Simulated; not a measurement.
# N2Fe2As2O2, ωPBEh: a self-consistent calculation at fixed positions

Program: an electronic-structure code (development build), plane waves with its own PAW datasets. The cell is a known structure type with other elements put in, at an estimated volume. It was generated, and needn't be a real material.

## Input

Lengths are in Å, energies in eV and positions fractional. Keys for the starting density, mixing and convergence are left out.

```yaml
crystal:
  lattice:
    - [3.527724, 0.0, 0.0]
    - [0.0, 3.527724, 0.0]
    - [0.0, 0.0, 7.844498]
  atoms:
    - { symbol: "N", position: [0.25, 0.25, 0.1365] }
    - { symbol: "N", position: [0.75, 0.75, 0.8635] }
    - { symbol: Fe, position: [0.75, 0.25, 0.5] }
    - { symbol: Fe, position: [0.25, 0.75, 0.5] }
    - { symbol: As, position: [0.25, 0.25, 0.6625] }
    - { symbol: As, position: [0.75, 0.75, 0.3375] }
    - { symbol: O, position: [0.75, 0.25, 0.0] }
    - { symbol: O, position: [0.25, 0.75, 0.0] }
kpoints:
  mp_grid: { grid: [3, 3, 1], shift: [0, 0, 0] }
magnetization:
  spin_polarized: false
scf:
  occupations: { method: fermi_dirac, width: 0.0768 }
hamiltonian:
  pseudopotentials: { kind: paw }
  xc: wpbeh
basis:
  ecutwfc: 420
```

## Result

The hybrid ran on the mesh above. Its free energy and density were then corrected to a 5×5×3 mesh, by adding the change that a PBE run showed between the two meshes.

- Free energy: -20551.6031 eV per cell, -2568.9504 eV per atom (its zero depends on the PAW datasets)
- Valence electrons: 84
- k-points at the start of the run: 3
- Spin: not polarised

Electrons near each atom are the smooth valence density's integral over a sphere (radii in Å: N 1.02, Fe 1.40, As 1.40, O 0.95). The spheres may overlap, only waves up to 11 Å⁻¹ are summed, and the values aren't ionic charges.

| Atom | Electrons |
|---|---|
| N 1 | 4.07 |
| N 2 | 4.07 |
| Fe 3 | 16.87 |
| Fe 4 | 16.87 |
| As 5 | 14.72 |
| As 6 | 14.72 |
| O 7 | 5.23 |
| O 8 | 5.23 |

Long-wave Fourier components of the smooth valence density, as its integral over the cell times exp(-iG·r), in electrons:

| h k l | d, Å | Re | Im |
|---|---|---|---|
| 0 0 1 | 7.845 | -27.3 | 0.00 |
| 0 0 2 | 3.922 | 24.4 | 0.00 |
| 0 1 1 | 3.217 | 12.8 | 0.00 |
| 0 1 -1 | 3.217 | -12.8 | 0.00 |
| 1 0 1 | 3.217 | 12.8 | 0.00 |
| 1 0 -1 | 3.217 | -12.8 | 0.00 |
| 0 1 2 | 2.623 | -21.6 | 0.00 |
| 0 1 -2 | 2.623 | 21.6 | 0.00 |
| 1 0 2 | 2.623 | -21.6 | 0.00 |
| 1 0 -2 | 2.623 | 21.6 | 0.00 |
| 0 0 3 | 2.615 | 0.16 | 0.00 |
| 1 1 0 | 2.494 | 5.13 | 0.00 |
| 1 -1 0 | 2.494 | -5.13 | 0.00 |
| 1 1 1 | 2.377 | -6.81 | 0.00 |

This state isn't known to be the ground state.
